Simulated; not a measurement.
# Pb2S2, a composed functional with spin-orbit coupling: a self-consistent calculation at fixed positions

Program: an electronic-structure code (development build), plane waves with its own PAW datasets. The cell is strained, with displaced atoms. It was generated, and needn't be a real material.

## Input

Lengths are in Å, energies in eV and positions fractional. Keys for the starting density, mixing and convergence are left out.

```yaml
crystal:
  lattice:
    - [-2.968956, 6.013774, 2.990233]
    - [2.989381, -0.001757, 3.014172]
    - [2.981272, 3.009869, 0.006352]
  atoms:
    - { symbol: Pb, position: [0.02103, 0.06435, 0.953783] }
    - { symbol: Pb, position: [0.523151, 0.553326, 0.95419] }
    - { symbol: S, position: [0.212507, 0.726516, 0.497749] }
    - { symbol: S, position: [0.772659, 0.267705, 0.471154] }
kpoints:
  mp_grid: { grid: [2, 3, 3], shift: [0, 0, 0] }
magnetization:
  noncollinear: true
  spin_orbit: true
scf:
  occupations: { method: gaussian, width: 0.134 }
hamiltonian:
  pseudopotentials: { kind: paw_fr }
  xc:
    exchange: pbe
    correlation: pbe
    exx: [{ coeff: 0.195, omega: 1.052 }, { coeff: 0.045 }]
basis:
  ecutwfc: 420
```

## Result

The hybrid ran on the mesh above. Its free energy and density were then corrected to a 3×5×5 mesh, by adding the change that a PBE run showed between the two meshes.

- Free energy: -25656.4309 eV per cell, -6414.1077 eV per atom (its zero depends on the PAW datasets)
- Valence electrons: 40
- k-points at the start of the run: 10
- Spin: spinor wavefunctions, with every site's spin moment under 0.01 μB

Electrons near each atom are the smooth valence density's integral over a sphere (radii in Å: Pb 1.40, S 1.32). The spheres may overlap, only waves up to 11 Å⁻¹ are summed, and the values aren't ionic charges.

| Atom | Electrons |
|---|---|
| Pb 1 | 11.96 |
| Pb 2 | 11.83 |
| S 3 | 5.27 |
| S 4 | 5.21 |

Long-wave Fourier components of the smooth valence density, as its integral over the cell times exp(-iG·r), in electrons:

| h k l | d, Å | Re | Im |
|---|---|---|---|
| 1 0 0 | 6.903 | 2.01 | 0.25 |
| 0 1 0 | 3.630 | -1.10 | -0.55 |
| 1 0 1 | 3.626 | -0.72 | 0.04 |
| 0 1 1 | 3.606 | 0.29 | -0.53 |
| 1 -1 0 | 3.470 | 10.0 | 3.69 |
| 1 1 1 | 3.467 | 10.3 | -4.72 |
| 0 0 1 | 3.458 | 9.78 | 4.19 |
| 2 0 0 | 3.452 | 10.3 | -5.19 |
| 2 0 1 | 3.009 | 20.0 | 1.17 |
| 1 1 0 | 3.005 | 18.1 | -6.82 |
| 1 -1 -1 | 2.980 | 20.0 | -1.22 |
| 2 1 1 | 2.759 | -1.85 | -0.64 |
| 2 -1 0 | 2.751 | -1.10 | 0.57 |
| 1 0 -1 | 2.740 | -1.11 | 0.13 |

This state isn't known to be the ground state.
